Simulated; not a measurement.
# FeBe8O9, PBE +U: a self-consistent calculation at fixed positions

Program: an electronic-structure code (development build), plane waves with its own PAW datasets. The cell is a slab in vacuum. It was generated, and needn't be a real material.

## Input

Lengths are in Å, energies in eV and positions fractional. Keys for the starting density, mixing and convergence are left out.

```yaml
crystal:
  lattice:
    - [7.98048869, 0.0, 0.0]
    - [-3.99024434, 6.91130594, 0.0]
    - [0.0, 0.0, 12.0]
  atoms:
    - { symbol: Fe, position: [0.0, 0.0, 0.5], spin: 4.0 }
    - { symbol: Be, position: [0.0, 0.333333333, 0.5] }
    - { symbol: Be, position: [0.0, 0.666666667, 0.5] }
    - { symbol: Be, position: [0.333333333, 0.0, 0.5] }
    - { symbol: Be, position: [0.333333333, 0.333333333, 0.5] }
    - { symbol: Be, position: [0.333333333, 0.666666667, 0.5] }
    - { symbol: Be, position: [0.666666667, 0.0, 0.5] }
    - { symbol: Be, position: [0.666666667, 0.333333333, 0.5] }
    - { symbol: Be, position: [0.666666667, 0.666666667, 0.5] }
    - { symbol: O, position: [0.111111111, 0.222222222, 0.5] }
    - { symbol: O, position: [0.111111111, 0.555555556, 0.5] }
    - { symbol: O, position: [0.111111111, 0.888888889, 0.5] }
    - { symbol: O, position: [0.444444444, 0.222222222, 0.5] }
    - { symbol: O, position: [0.444444444, 0.555555556, 0.5] }
    - { symbol: O, position: [0.444444444, 0.888888889, 0.5] }
    - { symbol: O, position: [0.777777778, 0.222222222, 0.5] }
    - { symbol: O, position: [0.777777778, 0.555555556, 0.5] }
    - { symbol: O, position: [0.777777778, 0.888888889, 0.5] }
kpoints:
  mp_grid: { grid: [3, 3, 1], shift: [0.0, 0.0, 0.0] }
magnetization:
  spin_polarized: true
scf:
  occupations: { method: fermi_dirac }
hamiltonian:
  pseudopotentials: { kind: paw }
  xc: pbe
  hubbard:
    sites: [{ species: Fe, l: d, u_eff: 1.79 }]
    projectors: all-electron-ortho-atomic
basis:
  ecutwfc: 420
```

## Result

- Free energy: -10343.5335 eV per cell, -574.6407 eV per atom (its zero depends on the PAW datasets)
- Energy extrapolated to zero smearing: -10343.5331 eV per cell
- Valence electrons: 86
- k-points at the start of the run: 3
- Spin: collinear
- Total spin moment of the cell: about 4.0 μB

Electrons near each atom are the smooth valence density's integral over a sphere (radii in Å: Fe 1.40, Be 1.31, O 0.95). The spheres may overlap, only waves up to 11 Å⁻¹ are summed, and the values aren't ionic charges. The spin moments are the program's own, from other spheres that don't overlap.

| Atom | Electrons | Spin moment, μB |
|---|---|---|
| Fe 1 | 19.82 | 2.56 |
| Be 2 | 4.82 | 0.01 |
| Be 3 | 4.82 | 0.01 |
| Be 4 | 4.82 | 0.01 |
| Be 5 | 4.82 | 0.01 |
| Be 6 | 4.80 | 0.00 |
| Be 7 | 4.82 | 0.01 |
| Be 8 | 4.80 | 0.00 |
| Be 9 | 4.82 | 0.01 |
| O 10 | 6.18 | 0.12 |
| O 11 | 5.93 | 0.01 |
| O 12 | 6.18 | 0.12 |
| O 13 | 5.94 | 0.00 |
| O 14 | 5.93 | 0.01 |
| O 15 | 5.93 | 0.01 |
| O 16 | 5.94 | 0.00 |
| O 17 | 5.94 | 0.00 |
| O 18 | 6.18 | 0.12 |

Eigenvalues of the Hubbard occupation matrices (spin up; spin down):

- Fe 1 3d: 0.89 0.96 0.96 0.98 0.98; 0.14 0.14 0.26 0.26 0.80

Long-wave Fourier components of the smooth valence density, as its integral over the cell times exp(-iG·r), in electrons:

| h k l | d, Å | Re | Im |
|---|---|---|---|
| 0 0 1 | 12.000 | -83.5 | 0.00 |
| 0 1 0 | 6.911 | 13.3 | 0.01 |
| 1 0 0 | 6.911 | 13.3 | -0.01 |
| 1 -1 0 | 6.911 | 13.3 | 0.01 |
| 0 0 2 | 6.000 | 76.6 | 0.00 |
| 0 1 1 | 5.989 | -13.1 | -0.01 |
| 0 1 -1 | 5.989 | -13.1 | -0.01 |
| 1 0 1 | 5.989 | -13.1 | 0.01 |
| 1 0 -1 | 5.989 | -13.1 | 0.01 |
| 1 -1 1 | 5.989 | -13.1 | -0.01 |
| 1 -1 -1 | 5.989 | -13.1 | -0.01 |
| 0 1 2 | 4.531 | 12.3 | 0.01 |
| 0 1 -2 | 4.531 | 12.3 | 0.01 |
| 1 0 2 | 4.531 | 12.3 | -0.01 |

This state isn't known to be the ground state.
